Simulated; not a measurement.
# Ni2As2, PBE with spin-orbit coupling: a self-consistent calculation at fixed positions

Program: an electronic-structure code (development build), plane waves with its own PAW datasets. The cell is strained, with displaced atoms. It was generated, and needn't be a real material.

## Input

Lengths are in Å, energies in eV and positions fractional. Keys for the starting density, mixing and convergence are left out.

```yaml
crystal:
  lattice:
    - [1.769031, 3.295458, -0.053895]
    - [-1.780171, 3.30189, -0.122133]
    - [0.097482, -0.145186, 5.163057]
  atoms:
    - { symbol: Ni, position: [0.028973, 0.955729, 0.021704], spin: 2, spin_axis: [0.01887, -0.0281, 0.99943] }
    - { symbol: Ni, position: [0.06418, 0.994126, 0.522031], spin: 2, spin_axis: [0.01887, -0.0281, 0.99943] }
    - { symbol: As, position: [0.35348, 0.370046, 0.253169] }
    - { symbol: As, position: [0.67234, 0.659542, 0.729552] }
kpoints:
  mp_grid: { grid: [6, 6, 4], shift: [0.5, 0.0, 0.0] }
magnetization:
  noncollinear: true
  spin_orbit: true
scf:
  occupations: { method: gaussian, width: 0.1376 }
hamiltonian:
  pseudopotentials: { kind: paw_fr }
  xc: pbe
basis:
  ecutwfc: 420
```

## Result

- Free energy: -21393.1776 eV per cell, -5348.2944 eV per atom (its zero depends on the PAW datasets)
- Energy extrapolated to zero smearing: -21393.1660 eV per cell
- Valence electrons: 66
- k-points at the start of the run: 144
- Spin: spinor wavefunctions, with every site's spin moment under 0.01 μB

Electrons near each atom are the smooth valence density's integral over a sphere (radii in Å: Ni 1.38, As 1.40). The spheres may overlap, only waves up to 11 Å⁻¹ are summed, and the values aren't ionic charges.

| Atom | Electrons |
|---|---|
| Ni 1 | 17.86 |
| Ni 2 | 18.12 |
| As 3 | 14.20 |
| As 4 | 14.26 |

Long-wave Fourier components of the smooth valence density, as the integral over the cell of the density times exp(-iG·r), in electrons:

| h k l | d, Å | Re | Im |
|---|---|---|---|
| 0 0 1 | 5.154 | -1.89 | -0.07 |
| 1 1 0 | 3.295 | 20.4 | -2.49 |
| 0 1 0 | 3.126 | 14.6 | 5.53 |
| 1 0 0 | 3.121 | 15.3 | -7.09 |
| 1 1 -1 | 2.848 | -17.3 | 10.1 |
| 0 1 -1 | 2.746 | 14.6 | 0.69 |
| 1 1 1 | 2.710 | 19.5 | 3.63 |
| 1 0 1 | 2.679 | -13.6 | 3.02 |
| 1 0 -1 | 2.661 | 16.4 | 0.60 |
| 0 1 1 | 2.605 | -13.4 | 3.60 |
| 0 0 2 | 2.577 | 6.48 | -8.81 |
| 1 1 -2 | 2.086 | 27.6 | 1.04 |
| 0 1 -2 | 2.049 | 26.2 | 7.49 |
| 1 0 2 | 1.995 | 26.8 | -10.9 |

This state isn't known to be the ground state.
